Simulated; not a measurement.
# CmO2, r2SCANh: a self-consistent calculation at fixed positions

Program: an electronic-structure code (development build), plane waves with its own PAW datasets. The cell is strained, with displaced atoms. It was generated, and needn't be a real material.

## Input

Lengths are in Å, energies in eV and positions fractional. Keys for the starting density, mixing and convergence are left out.

```yaml
crystal:
  lattice:
    - [-0.008295, 2.692114, 2.616464]
    - [2.788021, 0.013553, 2.594616]
    - [2.690289, 2.572533, 0.111286]
  atoms:
    - { symbol: Cm, position: [0.989169, 0.01417, 0.008501], spin: 7.0 }
    - { symbol: O, position: [0.235785, 0.253169, 0.257624] }
    - { symbol: O, position: [0.761313, 0.748907, 0.753403] }
kpoints:
  mp_grid: { grid: [4, 4, 4], shift: [0, 0, 0] }
magnetization:
  spin_polarized: true
scf:
  occupations: { method: fermi_dirac }
hamiltonian:
  pseudopotentials: { kind: paw }
  xc: r2scanh
basis:
  ecutwfc: 500
```

## Result

The hybrid ran on the mesh above. Its free energy and density were then corrected to a 6×6×6 mesh, by adding the change that an r2SCAN run showed between the two meshes.

- Free energy: -17336.8874 eV per cell, -5778.9625 eV per atom (its zero depends on the PAW datasets)
- Valence electrons: 30
- k-points at the start of the run: 36
- Spin: collinear
- Total spin moment of the cell: about 6.0 μB

Electrons near each atom are the smooth valence density's integral over a sphere (radii in Å: Cm 1.40, O 0.95). The spheres may overlap, only waves up to 11 Å⁻¹ are summed, and the values aren't ionic charges. The spin moments are the program's own, from other spheres that don't overlap.

| Atom | Electrons | Spin moment, μB |
|---|---|---|
| Cm 1 | 15.56 | 5.69 |
| O 2 | 5.79 | -0.14 |
| O 3 | 5.80 | -0.14 |

Long-wave Fourier components of the smooth valence density, as the integral over the cell of the density times exp(-iG·r), in electrons:

| h k l | d, Å | Re | Im |
|---|---|---|---|
| 1 0 0 | 3.101 | 10.6 | 0.67 |
| 1 1 1 | 3.092 | 9.31 | -0.71 |
| 0 1 0 | 3.060 | 9.56 | -0.85 |
| 0 0 1 | 2.917 | 9.14 | -0.49 |
| 0 1 1 | 2.740 | -0.05 | -0.87 |
| 1 0 1 | 2.621 | -0.09 | 0.33 |
| 1 1 0 | 2.546 | -0.18 | -0.19 |
| 1 -1 0 | 1.934 | 10.7 | 0.87 |
| 1 2 1 | 1.899 | 10.4 | -1.00 |
| 2 1 1 | 1.876 | 10.2 | -0.16 |
| 1 1 2 | 1.857 | 10.1 | -0.96 |
| 1 0 -1 | 1.833 | 9.86 | 0.78 |
| 0 1 -1 | 1.780 | 9.38 | -0.01 |
| 0 2 1 | 1.661 | 3.65 | -0.82 |

This state isn't known to be the ground state. The atoms' spin moments are those before the correction to the finer mesh. An open f shell has many self-consistent states, and a run often ends in a higher one.
